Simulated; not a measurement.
# Rb2Mn2O6, r2SCAN +U: a self-consistent calculation at fixed positions

Program: an electronic-structure code (development build), plane waves with its own PAW datasets. The cell is a known structure type with other elements put in, at an estimated volume. It was generated, and needn't be a real material.

## Input

Lengths are in Å, energies in eV and positions fractional. Keys for the starting density, mixing and convergence are left out.

```yaml
crystal:
  lattice:
    - [-3.93494433, 0.0, 0.0]
    - [0.0, -5.73599419, 5.7783618]
    - [0.0, 2.8679971, 2.8891809]
  atoms:
    - { symbol: Rb, position: [0.0, 0.01368, 0.02736] }
    - { symbol: Rb, position: [0.0, 0.51368, 0.02736] }
    - { symbol: Mn, position: [0.5, 0.25285, 0.5057] }
    - { symbol: Mn, position: [0.5, 0.75285, 0.5057] }
    - { symbol: O, position: [0.0, 0.27435, 0.5487] }
    - { symbol: O, position: [0.0, 0.77435, 0.5487] }
    - { symbol: O, position: [0.5, 0.02905, 0.5403] }
    - { symbol: O, position: [0.5, 0.52905, 0.5403] }
    - { symbol: O, position: [0.5, 0.27015, 0.0581] }
    - { symbol: O, position: [0.5, 0.77015, 0.0581] }
kpoints:
  mp_grid: { grid: [5, 3, 5], shift: [0.5, 0.0, 0.5] }
magnetization:
  spin_polarized: true
scf:
  occupations: { method: gaussian, width: 0.0672 }
hamiltonian:
  pseudopotentials: { kind: paw }
  xc: r2scan
  hubbard:
    projectors: all-electron-ortho-atomic
    sites: [{ species: Mn, l: d, u_eff: 2.9 }]
basis:
  ecutwfc: 500
```

## Result

- Free energy: -17769.9910 eV per cell, -1776.9991 eV per atom (its zero depends on the PAW datasets)
- Energy extrapolated to zero smearing: -17769.9833 eV per cell
- Valence electrons: 84
- k-points at the start of the run: 24
- Spin: collinear
- Total spin moment of the cell: about 4.0 μB

Electrons near each atom are the smooth valence density's integral over a sphere (radii in Å: Rb 1.40, Mn 1.40, O 0.95). The spheres may overlap, only waves up to 11 Å⁻¹ are summed, and the values aren't ionic charges. The spin moments are the program's own, from other spheres that don't overlap.

| Atom | Electrons | Spin moment, μB |
|---|---|---|
| Rb 1 | 7.57 | 0.00 |
| Rb 2 | 7.57 | 0.00 |
| Mn 3 | 15.05 | 3.02 |
| Mn 4 | 15.05 | 3.02 |
| O 5 | 5.57 | -0.50 |
| O 6 | 5.57 | -0.50 |
| O 7 | 5.58 | -0.46 |
| O 8 | 5.58 | -0.46 |
| O 9 | 5.58 | -0.46 |
| O 10 | 5.58 | -0.46 |

Long-wave Fourier components of the smooth valence density, as its integral over the cell times exp(-iG·r), in electrons:

| h k l | d, Å | Re | Im |
|---|---|---|---|
| 0 0 1 | 4.071 | -22.2 | 0.81 |
| 0 2 0 | 4.071 | -22.2 | 0.81 |
| 1 0 0 | 3.935 | -22.1 | 0.00 |
| 0 2 1 | 2.889 | 20.3 | 1.07 |
| 0 2 -1 | 2.868 | 19.0 | 0.00 |
| 1 0 1 | 2.829 | 19.2 | 1.58 |
| 1 0 -1 | 2.829 | 19.2 | -1.58 |
| 1 2 0 | 2.829 | 19.2 | 1.59 |
| 1 -2 0 | 2.829 | 19.2 | -1.59 |
| 1 2 1 | 2.329 | 5.63 | -13.3 |
| 1 -2 -1 | 2.329 | 5.63 | 13.3 |
| 1 2 -1 | 2.318 | 9.77 | 0.00 |
| 1 -2 1 | 2.318 | 9.77 | 0.00 |
| 0 0 2 | 2.035 | 33.6 | -12.9 |

This state isn't known to be the ground state.
